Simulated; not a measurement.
# K2, a composed functional: a self-consistent calculation at fixed positions

Program: an electronic-structure code (development build), plane waves with its own PAW datasets. The system is an isolated atom, molecule or cluster in a periodic box.

## Input

Lengths are in Å, energies in eV and positions fractional. Keys for the starting density, mixing and convergence are left out.

```yaml
crystal:
  lattice:
    - [12.351405, 0.0, 0.0]
    - [0.0, 11.812845, 0.0]
    - [0.0, 0.0, 13.192498]
  atoms:
    - { symbol: K, position: [0.442212, 0.470734, 0.790765] }
    - { symbol: K, position: [0.661129, 0.336517, 0.509488] }
kpoints:
  mp_grid: { grid: [1, 1, 1], shift: [0.0, 0.0, 0.0] }
magnetization:
  spin_polarized: false
scf:
  occupations: { method: fermi_dirac }
  lower_state_search: "off"
hamiltonian:
  pseudopotentials: { kind: paw }
  xc:
    exchange: { pbe: { weight: 1.0, kappa: 0.532, mu: 0.2521 } }
    correlation: lyp
basis:
  ecutwfc: 420
```

## Result

- Free energy: -3083.3120 eV per cell, -1541.6560 eV per atom (its zero depends on the PAW datasets)
- Energy extrapolated to zero smearing: -3083.2812 eV per cell
- Valence electrons: 18
- k-points at the start of the run: 1
- Spin: not polarised

Electrons near each atom are the smooth valence density's integral over a sphere (radii in Å: K 1.40). The spheres may overlap, only waves up to 11 Å⁻¹ are summed, and the values aren't ionic charges.

| Atom | Electrons |
|---|---|
| K 1 | 7.78 |
| K 2 | 7.78 |

Long-wave Fourier components of the smooth valence density, as its integral over the cell times exp(-iG·r), in electrons:

| h k l | d, Å | Re | Im |
|---|---|---|---|
| 0 0 1 | 13.193 | -6.44 | 8.87 |
| 1 0 0 | 12.351 | -12.5 | 4.21 |
| 0 1 0 | 11.813 | -12.7 | -8.81 |
| 1 0 1 | 9.017 | 4.76 | -15.2 |
| 1 0 -1 | 9.017 | 0.18 | 0.13 |
| 0 1 1 | 8.800 | 4.17 | -1.46 |
| 0 1 -1 | 8.800 | 0.32 | 14.5 |
| 1 1 0 | 8.537 | 15.0 | 4.31 |
| 1 -1 0 | 8.537 | 4.36 | -5.85 |
| 1 1 1 | 7.167 | -9.99 | 7.80 |
| 1 1 -1 | 7.167 | -2.19 | -6.05 |
| 1 -1 1 | 7.167 | 4.51 | 14.4 |
| 1 -1 -1 | 7.167 | 6.10 | 0.08 |
| 0 0 2 | 6.596 | 0.86 | 2.64 |

This state isn't known to be the ground state.
